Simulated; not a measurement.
# Li2Mn2O4, a composed functional: a self-consistent calculation at fixed positions

Program: an electronic-structure code (development build), plane waves with its own PAW datasets. The cell matches entry 1514015 of the Crystallography Open Database, at 1.034 times its volume per atom.

## Input

Lengths are in Å, energies in eV and positions fractional. Keys for the starting density, mixing and convergence are left out.

```yaml
crystal:
  lattice:
    - [4.63009995, 0.0, 0.0]
    - [0.0, 5.81858833, 0.0]
    - [0.0, 0.0, 2.84165497]
  atoms:
    - { symbol: Li, position: [0.25, 0.111, 0.25] }
    - { symbol: Li, position: [0.75, 0.889, 0.75] }
    - { symbol: Mn, position: [0.25, 0.6324, 0.25] }
    - { symbol: Mn, position: [0.75, 0.3676, 0.75] }
    - { symbol: O, position: [0.75, 0.1406, 0.25] }
    - { symbol: O, position: [0.25, 0.8594, 0.75] }
    - { symbol: O, position: [0.75, 0.5993, 0.25] }
    - { symbol: O, position: [0.25, 0.4007, 0.75] }
kpoints:
  mp_grid: { grid: [4, 3, 6], shift: [0.0, 0.0, 0.0] }
magnetization:
  spin_polarized: false
scf:
  occupations: { method: fermi_dirac, width: 0.0406 }
  lower_state_search: "off"
hamiltonian:
  pseudopotentials: { kind: paw }
  xc: { exchange: rpw86, correlation: pbe }
basis:
  ecutwfc: 420
```

## Result

- Free energy: -10553.3439 eV per cell, -1319.1680 eV per atom (its zero depends on the PAW datasets)
- Energy extrapolated to zero smearing: -10553.3091 eV per cell
- Valence electrons: 60
- k-points at the start of the run: 24
- Spin: not polarised

Electrons near each atom are the smooth valence density's integral over a sphere (radii in Å: Li 1.40, Mn 1.40, O 0.95). The spheres may overlap, only waves up to 11 Å⁻¹ are summed, and the values aren't ionic charges.

| Atom | Electrons |
|---|---|
| Li 1 | 3.15 |
| Li 2 | 3.15 |
| Mn 3 | 15.07 |
| Mn 4 | 15.07 |
| O 5 | 5.68 |
| O 6 | 5.68 |
| O 7 | 5.66 |
| O 8 | 5.66 |

Long-wave Fourier components of the smooth valence density, as its integral over the cell times exp(-iG·r), in electrons:

| h k l | d, Å | Re | Im |
|---|---|---|---|
| 0 1 0 | 5.819 | -16.0 | 0.00 |
| 1 1 0 | 3.623 | 16.1 | 0.00 |
| 1 -1 0 | 3.623 | -16.1 | 0.00 |
| 0 2 0 | 2.909 | -0.17 | 0.00 |
| 0 1 1 | 2.553 | 10.0 | 0.00 |
| 0 1 -1 | 2.553 | -10.0 | 0.00 |
| 1 2 0 | 2.463 | -6.45 | 0.00 |
| 1 -2 0 | 2.463 | 6.45 | 0.00 |
| 1 0 1 | 2.422 | -6.05 | 0.00 |
| 1 0 -1 | 2.422 | 6.05 | 0.00 |
| 2 0 0 | 2.315 | -34.9 | 0.00 |
| 1 1 1 | 2.236 | 7.63 | 0.00 |
| 1 1 -1 | 2.236 | -7.63 | 0.00 |
| 1 -1 1 | 2.236 | 7.63 | 0.00 |

This state isn't known to be the ground state.
